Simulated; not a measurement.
# RhSm, PBE: a self-consistent calculation at fixed positions

Program: an electronic-structure code (development build), plane waves with its own PAW datasets. The cell is a known structure type with other elements put in, then strained and with its atoms displaced. It was generated, and needn't be a real material.

## Input

Lengths are in Å, energies in eV and positions fractional. Keys for the starting density, mixing and convergence are left out.

```yaml
crystal:
  lattice:
    - [3.321873, -0.006209, 0.046285]
    - [-0.006209, 3.153404, -0.040927]
    - [0.062034, -0.054853, 4.54966]
  atoms:
    - { symbol: Rh, position: [0.450243, 0.534385, 0.588202] }
    - { symbol: Sm, position: [0.982208, 0.066541, 0.016233] }
kpoints:
  mp_grid: { grid: [5, 6, 4], shift: [0.5, 0.0, 0.5] }
magnetization:
  spin_polarized: false
scf:
  occupations: { method: fermi_dirac }
  lower_state_search: "off"
hamiltonian:
  pseudopotentials: { kind: paw }
  xc: pbe
basis:
  ecutwfc: 420
```

## Result

- Free energy: -14643.5805 eV per cell, -7321.7903 eV per atom (its zero depends on the PAW datasets)
- Energy extrapolated to zero smearing: -14643.2134 eV per cell
- Valence electrons: 33
- k-points at the start of the run: 60
- Spin: not polarised

Electrons near each atom are the smooth valence density's integral over a sphere (radii in Å: Rh 1.40, Sm 1.40). The spheres may overlap, only waves up to 11 Å⁻¹ are summed, and the values aren't ionic charges.

| Atom | Electrons |
|---|---|
| Rh 1 | 16.02 |
| Sm 2 | 13.78 |

Long-wave Fourier components of the smooth valence density, as its integral over the cell times exp(-iG·r), in electrons:

| h k l | d, Å | Re | Im |
|---|---|---|---|
| 0 0 1 | 4.547 | -0.02 | 6.13 |
| 1 0 0 | 3.321 | -1.61 | -2.53 |
| 0 1 0 | 3.153 | -2.61 | -1.29 |
| 1 0 1 | 2.718 | 17.3 | -2.29 |
| 1 0 -1 | 2.647 | 13.5 | 8.87 |
| 0 1 -1 | 2.622 | 16.0 | 0.83 |
| 0 1 1 | 2.561 | 12.9 | -10.0 |
| 1 -1 0 | 2.290 | 12.4 | 7.28 |
| 1 1 0 | 2.283 | 14.0 | -1.11 |
| 0 0 2 | 2.274 | 9.60 | -8.37 |
| 1 -1 1 | 2.077 | -2.07 | 2.43 |
| 1 1 1 | 2.041 | -1.30 | 0.91 |
| 1 1 -1 | 2.039 | -0.26 | -5.21 |
| 1 -1 -1 | 2.016 | 1.02 | -2.86 |

This state isn't known to be the ground state.
